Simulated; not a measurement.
# Cl6K4TiPt4S6, PBE: a self-consistent calculation at fixed positions

Program: an electronic-structure code (development build), plane waves with its own PAW datasets. The cell is a stack of two films. It was generated, and needn't be a real material.

## Input

Lengths are in Å, energies in eV and positions fractional. Keys for the starting density, mixing and convergence are left out.

```yaml
crystal:
  lattice:
    - [6.853475, -0.028612, 0.009009]
    - [-3.451516, 5.951919, -0.036]
    - [0.016727, -0.067521, 12.795761]
  atoms:
    - { symbol: Cl, position: [0.839611, 0.881567, 0.322822] }
    - { symbol: Cl, position: [0.837351, 0.391595, 0.320581] }
    - { symbol: Cl, position: [0.516351, 0.231449, 0.109996] }
    - { symbol: Cl, position: [0.512933, 0.716728, 0.113399] }
    - { symbol: Cl, position: [0.001, 0.715942, 0.113014] }
    - { symbol: Cl, position: [0.362624, 0.389524, 0.318553] }
    - { symbol: K, position: [0.339487, 0.88308, 0.319511] }
    - { symbol: K, position: [0.014242, 0.227503, 0.109641] }
    - { symbol: Ti, position: [0.681414, 0.556562, 0.216693] }
    - { symbol: Pt, position: [0.923611, 0.057912, 0.522672] }
    - { symbol: Pt, position: [0.413718, 0.549396, 0.523132] }
    - { symbol: Pt, position: [0.413007, 0.048695, 0.52466] }
    - { symbol: S, position: [0.411805, 0.051471, 0.927166] }
    - { symbol: S, position: [0.916056, 0.047233, 0.925319] }
    - { symbol: S, position: [0.412281, 0.545343, 0.926219] }
    - { symbol: S, position: [0.083047, 0.384057, 0.618158] }
    - { symbol: S, position: [0.081631, 0.878928, 0.614285] }
    - { symbol: S, position: [0.574743, 0.380891, 0.616063] }
    - { symbol: K, position: [0.581074, 0.882739, 0.72155] }
    - { symbol: K, position: [0.917883, 0.547584, 0.823966] }
    - { symbol: Pt, position: [0.910607, 0.5491, 0.519612] }
kpoints:
  mp_grid: { grid: [3, 3, 2], shift: [0.5, 0.0, 0.0] }
magnetization:
  spin_polarized: false
scf:
  occupations: { method: fermi_dirac }
  lower_state_search: "off"
hamiltonian:
  pseudopotentials: { kind: paw }
  xc: pbe
basis:
  ecutwfc: 420
```

## Result

- Free energy: -70642.3866 eV per cell, -3363.9232 eV per atom (its zero depends on the PAW datasets)
- Energy extrapolated to zero smearing: -70642.1944 eV per cell
- Valence electrons: 198
- k-points at the start of the run: 10
- Spin: not polarised

Electrons near each atom are the smooth valence density's integral over a sphere (radii in Å: Cl 1.28, K 1.40, Ti 1.40, Pt 1.40, S 1.32). The spheres may overlap, only waves up to 11 Å⁻¹ are summed, and the values aren't ionic charges.

| Atom | Electrons |
|---|---|
| Cl 1 | 6.25 |
| Cl 2 | 6.26 |
| Cl 3 | 6.22 |
| Cl 4 | 6.20 |
| Cl 5 | 6.24 |
| Cl 6 | 6.26 |
| K 7 | 7.87 |
| K 8 | 7.90 |
| Ti 9 | 11.19 |
| Pt 10 | 16.89 |
| Pt 11 | 16.90 |
| Pt 12 | 16.99 |
| S 13 | 4.87 |
| S 14 | 4.97 |
| S 15 | 4.88 |
| S 16 | 5.49 |
| S 17 | 5.54 |
| S 18 | 5.53 |
| K 19 | 7.86 |
| K 20 | 7.80 |
| Pt 21 | 16.98 |

Long-wave Fourier components of the smooth valence density, as its integral over the cell times exp(-iG·r), in electrons:

| h k l | d, Å | Re | Im |
|---|---|---|---|
| 0 0 1 | 12.795 | -51.9 | -10.8 |
| 0 0 2 | 6.398 | 38.9 | -26.7 |
| 1 -1 0 | 5.957 | 4.84 | -6.85 |
| 0 1 0 | 5.937 | -10.2 | 4.97 |
| 1 0 0 | 5.914 | -3.99 | 10.2 |
| 1 -1 1 | 5.416 | -5.89 | -7.12 |
| 0 1 -1 | 5.407 | -0.21 | -7.93 |
| 1 -1 -1 | 5.385 | 10.5 | 13.3 |
| 1 0 -1 | 5.375 | -6.56 | -0.85 |
| 0 1 1 | 5.364 | 0.07 | 8.31 |
| 1 0 1 | 5.362 | 2.95 | 7.75 |
| 1 -1 2 | 4.376 | 1.56 | -1.30 |
| 0 1 -2 | 4.375 | 11.5 | -14.6 |
| 1 0 -2 | 4.349 | 3.98 | -14.0 |

This state isn't known to be the ground state.
